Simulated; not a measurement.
# NiCl2, a composed functional: a self-consistent calculation at fixed positions

Program: an electronic-structure code (development build), plane waves with its own PAW datasets. The cell is a known structure type with other elements put in, then strained and with its atoms displaced. It was generated, and needn't be a real material.

## Input

Lengths are in Å, energies in eV and positions fractional. Keys for the starting density, mixing and convergence are left out.

```yaml
crystal:
  lattice:
    - [-0.021823, 3.316734, 0.025766]
    - [3.435082, -1.68101, -0.010707]
    - [-0.131142, 1.613697, -5.846483]
  atoms:
    - { symbol: Ni, position: [0.991137, 0.003535, 0.004121] }
    - { symbol: Cl, position: [0.723054, 0.210878, 0.762861] }
    - { symbol: Cl, position: [0.268946, 0.786602, 0.236596] }
kpoints:
  mp_grid: { grid: [4, 4, 2], shift: [0, 0, 0] }
magnetization:
  spin_polarized: false
scf:
  occupations: { method: gaussian, width: 0.011 }
hamiltonian:
  pseudopotentials: { kind: paw }
  xc: { exchange: pbe, correlation: pbe, exx: { coeff: 0.296 } }
basis:
  ecutwfc: 420
```

## Result

The hybrid ran on the mesh above. Its free energy and density were then corrected to a 6×5×3 mesh, by adding the change that a PBE run showed between the two meshes.

- Free energy: -8001.0042 eV per cell, -2667.0014 eV per atom (its zero depends on the PAW datasets)
- Valence electrons: 32
- k-points at the start of the run: 20
- Spin: not polarised

Electrons near each atom are the smooth valence density's integral over a sphere (radii in Å: Ni 1.38, Cl 1.28). The spheres may overlap, only waves up to 11 Å⁻¹ are summed, and the values aren't ionic charges.

| Atom | Electrons |
|---|---|
| Ni 1 | 17.46 |
| Cl 2 | 6.23 |
| Cl 3 | 6.24 |

Long-wave Fourier components of the smooth valence density, as the integral over the cell of the density times exp(-iG·r), in electrons:

| h k l | d, Å | Re | Im |
|---|---|---|---|
| 0 0 1 | 5.859 | 17.4 | -0.41 |
| 0 1 0 | 3.423 | 16.2 | -0.30 |
| 0 1 -1 | 2.983 | 6.96 | 0.01 |
| 0 0 2 | 2.929 | 6.76 | -0.72 |
| 0 1 1 | 2.929 | 19.8 | -0.58 |
| 1 -1 0 | 2.910 | 6.62 | 0.93 |
| 1 -1 1 | 2.903 | 12.1 | 0.67 |
| 1 0 0 | 2.894 | 12.3 | 0.72 |
| 1 0 1 | 2.862 | 6.70 | 0.23 |
| 1 0 -1 | 2.390 | 16.5 | 1.09 |
| 1 -1 -1 | 2.385 | 11.9 | 1.24 |
| 1 -1 2 | 2.374 | 16.4 | 0.40 |
| 1 0 2 | 2.338 | 11.7 | 0.04 |
| 0 1 -2 | 2.249 | 9.85 | 0.34 |

This state isn't known to be the ground state. Spin polarisation was switched off, and a magnetic state may lie much lower.
